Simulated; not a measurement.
# MgK2H4, a composed functional: a self-consistent calculation at fixed positions

Program: an electronic-structure code (development build), plane waves with its own PAW datasets. The cell is strained, with displaced atoms. It was generated, and needn't be a real material.

## Input

Lengths are in Å, energies in eV and positions fractional. Keys for the starting density, mixing and convergence are left out.

```yaml
crystal:
  lattice:
    - [0.028154, 4.06885, 0.015543]
    - [4.039726, 0.028154, 0.000711]
    - [2.032743, 2.022331, -6.892638]
  atoms:
    - { symbol: Mg, position: [0.991471, 0.962353, 0.009023] }
    - { symbol: K, position: [0.355116, 0.40194, 0.294808] }
    - { symbol: K, position: [0.632085, 0.608987, 0.695703] }
    - { symbol: H, position: [0.214785, 0.239161, 0.687679] }
    - { symbol: H, position: [0.84145, 0.834225, 0.281305] }
    - { symbol: H, position: [0.509389, 0.995838, 0.973997] }
    - { symbol: H, position: [0.979897, 0.501622, 0.993391] }
kpoints:
  mp_grid: { grid: [5, 5, 3], shift: [0.0, 0.0, 0.0] }
magnetization:
  spin_polarized: false
scf:
  occupations: { method: fermi_dirac, width: 0.0179 }
  lower_state_search: "off"
hamiltonian:
  pseudopotentials: { kind: paw }
  xc:
    exchange: { pbe: { weight: 1.0, kappa: 1.204, mu: 0.1523 } }
    correlation: pbe
basis:
  ecutwfc: 420
```

## Result

- Free energy: -5023.5902 eV per cell, -717.6557 eV per atom (its zero depends on the PAW datasets)
- Energy extrapolated to zero smearing: -5023.5902 eV per cell
- Valence electrons: 32
- k-points at the start of the run: 38
- Spin: not polarised

Electrons near each atom are the smooth valence density's integral over a sphere (radii in Å: Mg 1.40, K 1.40, H 0.66). The spheres may overlap, only waves up to 11 Å⁻¹ are summed, and the values aren't ionic charges.

| Atom | Electrons |
|---|---|
| Mg 1 | 8.98 |
| K 2 | 7.86 |
| K 3 | 7.87 |
| H 4 | 0.62 |
| H 5 | 0.65 |
| H 6 | 0.64 |
| H 7 | 0.65 |

Long-wave Fourier components of the smooth valence density, as its integral over the cell times exp(-iG·r), in electrons:

| h k l | d, Å | Re | Im |
|---|---|---|---|
| 0 0 1 | 6.901 | 5.79 | -0.46 |
| 1 0 0 | 3.910 | 0.61 | 0.14 |
| 1 0 1 | 3.894 | 2.80 | -0.52 |
| 0 1 0 | 3.877 | -1.63 | 2.08 |
| 0 1 1 | 3.877 | 5.17 | 1.38 |
| 0 0 2 | 3.450 | -1.59 | -1.41 |
| 1 0 -1 | 3.059 | 15.0 | 1.60 |
| 1 0 2 | 3.036 | 15.5 | 0.45 |
| 0 1 -1 | 3.036 | 13.6 | 2.02 |
| 0 1 2 | 3.035 | 15.9 | 1.38 |
| 1 1 1 | 2.887 | 15.7 | 1.32 |
| 1 -1 0 | 2.847 | 16.2 | -0.53 |
| 1 1 0 | 2.668 | 4.34 | 2.31 |
| 1 1 2 | 2.658 | -0.03 | 0.41 |

This state isn't known to be the ground state.
